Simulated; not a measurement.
# Pd2ErC3, PBE +U: a self-consistent calculation at fixed positions

Program: an electronic-structure code (development build), plane waves with its own PAW datasets. The cell is a known structure type with other elements put in, at an estimated volume. It was generated, and needn't be a real material.

## Input

Lengths are in Å, energies in eV and positions fractional. Keys for the starting density, mixing and convergence are left out.

```yaml
crystal:
  lattice:
    - [2.46180809, 4.26397573, 0.0]
    - [-2.46180809, 4.26397573, 0.0]
    - [0.0, 0.0, 3.8199489]
  atoms:
    - { symbol: Pd, position: [0.3333, 0.3334, 0.0], spin: 1.0 }
    - { symbol: Pd, position: [0.6666, 0.6667, 0.0], spin: 1.0 }
    - { symbol: Er, position: [0.0, 0.0, 0.0], spin: 3.0 }
    - { symbol: C, position: [0.5, 0.5, 0.5] }
    - { symbol: C, position: [0.5, 0.0, 0.5] }
    - { symbol: C, position: [0.0, 0.5, 0.5] }
kpoints:
  mp_grid: { grid: [4, 4, 5], shift: [0.0, 0.0, 0.5] }
magnetization:
  spin_polarized: true
scf:
  occupations: { method: fermi_dirac }
hamiltonian:
  pseudopotentials: { kind: paw }
  xc: pbe
  hubbard:
    projectors: all-electron-ortho-atomic
    sites:
      - { species: Er, l: f, u_eff: 4.77 }
      - { species: Pd, l: d, u_eff: 3.83 }
basis:
  ecutwfc: 420
```

## Result

- Free energy: -26773.2098 eV per cell, -4462.2016 eV per atom (its zero depends on the PAW datasets)
- Energy extrapolated to zero smearing: -26773.1397 eV per cell
- Valence electrons: 70
- k-points at the start of the run: 21
- Spin: collinear
- Total spin moment of the cell: about 2.9 μB

Electrons near each atom are the smooth valence density's integral over a sphere (radii in Å: Pd 1.40, Er 1.40, C 1.06). The spheres may overlap, only waves up to 11 Å⁻¹ are summed, and the values aren't ionic charges. The spin moments are the program's own, from other spheres that don't overlap.

| Atom | Electrons | Spin moment, μB |
|---|---|---|
| Pd 1 | 17.57 | 0.01 |
| Pd 2 | 17.57 | 0.01 |
| Er 3 | 19.83 | 2.85 |
| C 4 | 3.25 | -0.01 |
| C 5 | 3.25 | 0.00 |
| C 6 | 3.25 | 0.00 |

Long-wave Fourier components of the smooth valence density, as its integral over the cell times exp(-iG·r), in electrons:

| h k l | d, Å | Re | Im |
|---|---|---|---|
| 1 0 0 | 4.264 | -0.13 | 0.00 |
| 0 1 0 | 4.264 | -0.13 | 0.00 |
| 1 1 0 | 4.264 | -0.12 | 0.00 |
| 0 0 1 | 3.820 | 35.4 | 0.00 |
| 0 1 1 | 2.845 | 4.74 | 0.00 |
| 0 1 -1 | 2.845 | 4.74 | 0.00 |
| 1 0 1 | 2.845 | 4.74 | 0.00 |
| 1 0 -1 | 2.845 | 4.74 | 0.00 |
| 1 1 1 | 2.845 | 4.75 | 0.00 |
| 1 1 -1 | 2.845 | 4.75 | 0.00 |
| 1 -1 0 | 2.462 | 29.9 | 0.01 |
| 2 1 0 | 2.462 | 29.9 | 0.01 |
| 1 2 0 | 2.462 | 29.9 | -0.01 |
| 2 0 0 | 2.132 | 6.42 | -0.01 |

This state isn't known to be the ground state. An open f shell has many self-consistent states, and a run often ends in a higher one.
